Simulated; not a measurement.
# Tl3LaB, a composed functional: a self-consistent calculation at fixed positions

Program: an electronic-structure code (development build), plane waves with its own PAW datasets. The cell is a known structure type with other elements put in, at an estimated volume. It was generated, and needn't be a real material.

## Input

Lengths are in Å, energies in eV and positions fractional. Keys for the starting density, mixing and convergence are left out.

```yaml
crystal:
  lattice:
    - [5.014362, 0.0, 0.0]
    - [0.0, 5.014362, 0.0]
    - [0.0, 0.0, 5.014362]
  atoms:
    - { symbol: Tl, position: [0.0, 0.5, 0.5] }
    - { symbol: Tl, position: [0.5, 0.0, 0.5] }
    - { symbol: Tl, position: [0.5, 0.5, 0.0] }
    - { symbol: La, position: [0.0, 0.0, 0.0] }
    - { symbol: B, position: [0.5, 0.5, 0.5] }
kpoints:
  mp_grid: { grid: [2, 2, 2], shift: [0, 0, 0] }
magnetization:
  spin_polarized: false
scf:
  occupations: { method: fermi_dirac, width: 0.0101 }
hamiltonian:
  pseudopotentials: { kind: paw }
  xc:
    exchange: pbe
    correlation: pbe
    exx: { coeff: 0.465, omega: 0.146 }
basis:
  ecutwfc: 420
```

## Result

The hybrid ran on the mesh above. Its free energy and density were then corrected to a 4×4×4 mesh, by adding the change that a PBE run showed between the two meshes.

- Free energy: -40765.1019 eV per cell, -8153.0204 eV per atom (its zero depends on the PAW datasets)
- Valence electrons: 53
- k-points at the start of the run: 4
- Spin: not polarised

Electrons near each atom are the smooth valence density's integral over a sphere (radii in Å: Tl 1.40, La 1.40, B 1.15). The spheres may overlap, only waves up to 11 Å⁻¹ are summed, and the values aren't ionic charges.

| Atom | Electrons |
|---|---|
| Tl 1 | 11.37 |
| Tl 2 | 11.37 |
| Tl 3 | 11.37 |
| La 4 | 8.05 |
| B 5 | 2.42 |

Long-wave Fourier components of the smooth valence density, as its integral over the cell times exp(-iG·r), in electrons:

| h k l | d, Å | Re | Im |
|---|---|---|---|
| 0 0 1 | 5.014 | -5.23 | 0.00 |
| 0 1 0 | 5.014 | -5.23 | 0.00 |
| 1 0 0 | 5.014 | -5.23 | 0.00 |
| 0 1 1 | 3.546 | -1.52 | 0.00 |
| 0 1 -1 | 3.546 | -1.52 | 0.00 |
| 1 0 1 | 3.546 | -1.52 | 0.00 |
| 1 0 -1 | 3.546 | -1.52 | 0.00 |
| 1 1 0 | 3.546 | -1.52 | 0.00 |
| 1 -1 0 | 3.546 | -1.52 | 0.00 |
| 1 1 1 | 2.895 | 22.3 | 0.00 |
| 1 1 -1 | 2.895 | 22.3 | 0.00 |
| 1 -1 1 | 2.895 | 22.3 | 0.00 |
| 1 -1 -1 | 2.895 | 22.3 | 0.00 |
| 0 0 2 | 2.507 | 20.2 | 0.00 |

This state isn't known to be the ground state.
